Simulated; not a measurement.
# S4K2Cr2, r2SCAN: a self-consistent calculation at fixed positions

Program: an electronic-structure code (development build), plane waves with its own PAW datasets. The cell matches entry 1538538 of the Crystallography Open Database, at 1.044 times its volume per atom.

## Input

Lengths are in Å, energies in eV and positions fractional. Keys for the starting density, mixing and convergence are left out.

```yaml
crystal:
  lattice:
    - [1.8354712, 1.0597132, 7.15654179]
    - [-1.8354712, 1.0597132, 7.15654179]
    - [0.0, -4.23883253, 14.31308357]
  atoms:
    - { symbol: S, position: [0.276, 0.276, 0.138] }
    - { symbol: S, position: [0.276, 0.276, 0.638] }
    - { symbol: S, position: [0.724, 0.724, 0.362] }
    - { symbol: S, position: [0.724, 0.724, 0.862] }
    - { symbol: K, position: [0.5, 0.5, 0.25] }
    - { symbol: K, position: [0.5, 0.5, 0.75] }
    - { symbol: Cr, position: [0.0, 0.0, 0.0] }
    - { symbol: Cr, position: [0.0, 0.0, 0.5] }
kpoints:
  mp_grid: { grid: [6, 6, 3], shift: [0.5, 0.5, 0.0] }
magnetization:
  spin_polarized: true
scf:
  occupations: { method: fermi_dirac }
hamiltonian:
  pseudopotentials: { kind: paw }
  xc: r2scan
basis:
  ecutwfc: 500
```

## Result

- Free energy: -13483.7078 eV per cell, -1685.4635 eV per atom (its zero depends on the PAW datasets)
- Energy extrapolated to zero smearing: -13483.7078 eV per cell
- Valence electrons: 70
- k-points at the start of the run: 33
- Spin: collinear
- Total spin moment of the cell: about 6.0 μB

Electrons near each atom are the smooth valence density's integral over a sphere (radii in Å: S 1.32, K 1.40, Cr 1.40). The spheres may overlap, only waves up to 11 Å⁻¹ are summed, and the values aren't ionic charges. The spin moments are the program's own, from other spheres that don't overlap.

| Atom | Electrons | Spin moment, μB |
|---|---|---|
| S 1 | 5.43 | -0.08 |
| S 2 | 5.43 | -0.08 |
| S 3 | 5.43 | -0.08 |
| S 4 | 5.43 | -0.08 |
| K 5 | 7.87 | 0.00 |
| K 6 | 7.87 | 0.00 |
| Cr 7 | 13.23 | 2.85 |
| Cr 8 | 13.23 | 2.85 |

Long-wave Fourier components of the smooth valence density, as its integral over the cell times exp(-iG·r), in electrons:

| h k l | d, Å | Re | Im |
|---|---|---|---|
| 1 1 2 | 7.157 | 19.9 | 0.00 |
| 2 2 4 | 3.578 | 24.2 | 0.00 |
| 0 1 0 | 3.145 | 6.79 | 0.00 |
| 1 0 0 | 3.145 | 6.79 | 0.00 |
| 0 0 2 | 3.145 | 6.79 | 0.00 |
| 1 1 0 | 3.048 | 18.6 | 0.00 |
| 0 1 2 | 3.048 | 18.6 | 0.00 |
| 1 0 2 | 3.048 | 18.6 | 0.00 |
| 1 2 2 | 2.735 | 33.9 | 0.00 |
| 2 1 2 | 2.735 | 33.9 | 0.00 |
| 1 1 4 | 2.735 | 33.9 | 0.00 |
| 2 2 2 | 2.555 | 2.60 | 0.00 |
| 1 2 4 | 2.555 | 2.60 | 0.00 |
| 2 1 4 | 2.555 | 2.60 | 0.00 |

This state isn't known to be the ground state.
